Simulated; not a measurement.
# In2Te4Ag2, r2SCAN: a self-consistent calculation at fixed positions

Program: an electronic-structure code (development build), plane waves with its own PAW datasets. The cell is strained, with displaced atoms. It was generated, and needn't be a real material.

## Input

Lengths are in Å, energies in eV and positions fractional. Keys for the starting density, mixing and convergence are left out.

```yaml
crystal:
  lattice:
    - [-0.007737, 6.399587, -0.122594]
    - [6.57382, -0.007737, -0.066686]
    - [3.348174, 3.315663, -6.352846]
  atoms:
    - { symbol: In, position: [0.521692, 0.485349, 0.971979] }
    - { symbol: In, position: [0.247155, 0.723371, 0.514318] }
    - { symbol: Te, position: [0.399159, 0.36451, 0.714681] }
    - { symbol: Te, position: [0.57673, 0.109929, 0.258465] }
    - { symbol: Te, position: [0.934629, 0.878513, 0.704011] }
    - { symbol: Te, position: [0.170224, 0.667191, 0.236869] }
    - { symbol: Ag, position: [0.023599, 0.017568, 0.001962] }
    - { symbol: Ag, position: [0.797658, 0.269291, 0.446003] }
kpoints:
  mp_grid: { grid: [3, 3, 3], shift: [0.0, 0.5, 0.0] }
magnetization:
  spin_polarized: false
scf:
  occupations: { method: fermi_dirac }
  lower_state_search: "off"
hamiltonian:
  pseudopotentials: { kind: paw }
  xc: r2scan
basis:
  ecutwfc: 500
```

## Result

- Free energy: -54412.1729 eV per cell, -6801.5216 eV per atom (its zero depends on the PAW datasets)
- Energy extrapolated to zero smearing: -54412.1726 eV per cell
- Valence electrons: 128
- k-points at the start of the run: 14
- Spin: not polarised

Electrons near each atom are the smooth valence density's integral over a sphere (radii in Å: In 1.40, Te 1.40, Ag 1.40). The spheres may overlap, only waves up to 11 Å⁻¹ are summed, and the values aren't ionic charges.

| Atom | Electrons |
|---|---|
| In 1 | 11.37 |
| In 2 | 11.79 |
| Te 3 | 14.21 |
| Te 4 | 14.24 |
| Te 5 | 14.24 |
| Te 6 | 14.21 |
| Ag 7 | 18.03 |
| Ag 8 | 17.98 |

Long-wave Fourier components of the smooth valence density, as the integral over the cell of the density times exp(-iG·r), in electrons:

| h k l | d, Å | Re | Im |
|---|---|---|---|
| 0 0 1 | 6.254 | -5.77 | -3.88 |
| 0 1 1 | 5.868 | 5.60 | -1.36 |
| 1 0 1 | 5.785 | 4.34 | -3.45 |
| 0 1 0 | 5.769 | 6.70 | -6.53 |
| 1 0 0 | 5.608 | 7.10 | -3.91 |
| 1 -1 0 | 4.591 | -0.72 | -7.89 |
| 1 1 1 | 4.577 | -2.46 | -4.34 |
| 1 1 2 | 3.769 | 50.2 | -40.2 |
| 1 -1 1 | 3.724 | 44.3 | 43.3 |
| 1 -1 -1 | 3.678 | 34.0 | -51.7 |
| 1 1 0 | 3.622 | 50.5 | 31.9 |
| 1 0 2 | 3.556 | 0.46 | 3.41 |
| 0 1 2 | 3.554 | 13.6 | -9.77 |
| 0 1 -1 | 3.488 | 9.22 | 6.82 |

This state isn't known to be the ground state.
